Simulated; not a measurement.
# Hg3Ge2S8K2, PBE: a self-consistent calculation at fixed positions

Program: an electronic-structure code (development build), plane waves with its own PAW datasets. The cell matches entry 4114011 of the Crystallography Open Database, at 0.990 times its volume per atom.

## Input

Lengths are in Å, energies in eV and positions fractional. Keys for the starting density, mixing and convergence are left out.

```yaml
crystal:
  lattice:
    - [4.781641, 4.166668, 0.0]
    - [4.781641, -4.166668, 0.0]
    - [0.778684, 0.0, -9.60053]
  atoms:
    - { symbol: Hg, position: [0.63938, 0.36062, 0.5] }
    - { symbol: Hg, position: [0.15704, 0.84296, 0.5] }
    - { symbol: Hg, position: [0.47977, 0.52023, 0.0] }
    - { symbol: Ge, position: [0.10308, 0.42846, 0.27003] }
    - { symbol: Ge, position: [0.57154, 0.89692, 0.72997] }
    - { symbol: S, position: [0.226, 0.2706, 0.4598] }
    - { symbol: S, position: [0.7294, 0.774, 0.5402] }
    - { symbol: S, position: [0.248, 0.2766, 0.0777] }
    - { symbol: S, position: [0.7234, 0.752, 0.9223] }
    - { symbol: S, position: [0.7606, 0.3964, 0.2591] }
    - { symbol: S, position: [0.6036, 0.2394, 0.7409] }
    - { symbol: S, position: [0.1622, 0.7646, 0.2555] }
    - { symbol: S, position: [0.2354, 0.8378, 0.7445] }
    - { symbol: K, position: [0.6326, 0.936, 0.2286] }
    - { symbol: K, position: [0.064, 0.3674, 0.7714] }
kpoints:
  mp_grid: { grid: [3, 3, 2], shift: [0.5, 0.5, 0.0] }
magnetization:
  spin_polarized: false
scf:
  occupations: { method: fermi_dirac }
  lower_state_search: "off"
hamiltonian:
  pseudopotentials: { kind: paw }
  xc: pbe
basis:
  ecutwfc: 420
```

## Result

- Free energy: -60330.2852 eV per cell, -4022.0190 eV per atom (its zero depends on the PAW datasets)
- Energy extrapolated to zero smearing: -60330.2852 eV per cell
- Valence electrons: 154
- k-points at the start of the run: 8
- Spin: not polarised

Electrons near each atom are the smooth valence density's integral over a sphere (radii in Å: Hg 1.40, Ge 1.40, S 1.32, K 1.40). The spheres may overlap, only waves up to 11 Å⁻¹ are summed, and the values aren't ionic charges.

| Atom | Electrons |
|---|---|
| Hg 1 | 18.62 |
| Hg 2 | 18.60 |
| Hg 3 | 18.66 |
| Ge 4 | 13.47 |
| Ge 5 | 13.47 |
| S 6 | 5.37 |
| S 7 | 5.37 |
| S 8 | 5.41 |
| S 9 | 5.41 |
| S 10 | 5.40 |
| S 11 | 5.40 |
| S 12 | 5.37 |
| S 13 | 5.37 |
| K 14 | 7.83 |
| K 15 | 7.83 |

Long-wave Fourier components of the smooth valence density, as its integral over the cell times exp(-iG·r), in electrons:

| h k l | d, Å | Re | Im |
|---|---|---|---|
| 0 0 1 | 9.601 | -22.1 | 0.00 |
| 0 1 0 | 6.274 | -19.7 | 4.18 |
| 1 0 0 | 6.274 | -19.7 | -4.18 |
| 0 1 1 | 5.385 | -24.1 | 16.4 |
| 1 0 1 | 5.385 | -24.1 | -16.4 |
| 0 1 -1 | 5.128 | -6.87 | -14.9 |
| 1 0 -1 | 5.128 | -6.87 | 14.9 |
| 0 0 2 | 4.800 | 8.25 | 0.00 |
| 1 1 0 | 4.766 | 8.79 | 0.00 |
| 1 1 1 | 4.413 | -7.00 | 0.00 |
| 1 -1 0 | 4.167 | -4.42 | -0.51 |
| 1 1 -1 | 4.138 | -20.9 | 0.00 |
| 0 1 2 | 3.914 | -14.3 | -5.37 |
| 1 0 2 | 3.914 | -14.3 | 5.37 |

This state isn't known to be the ground state.
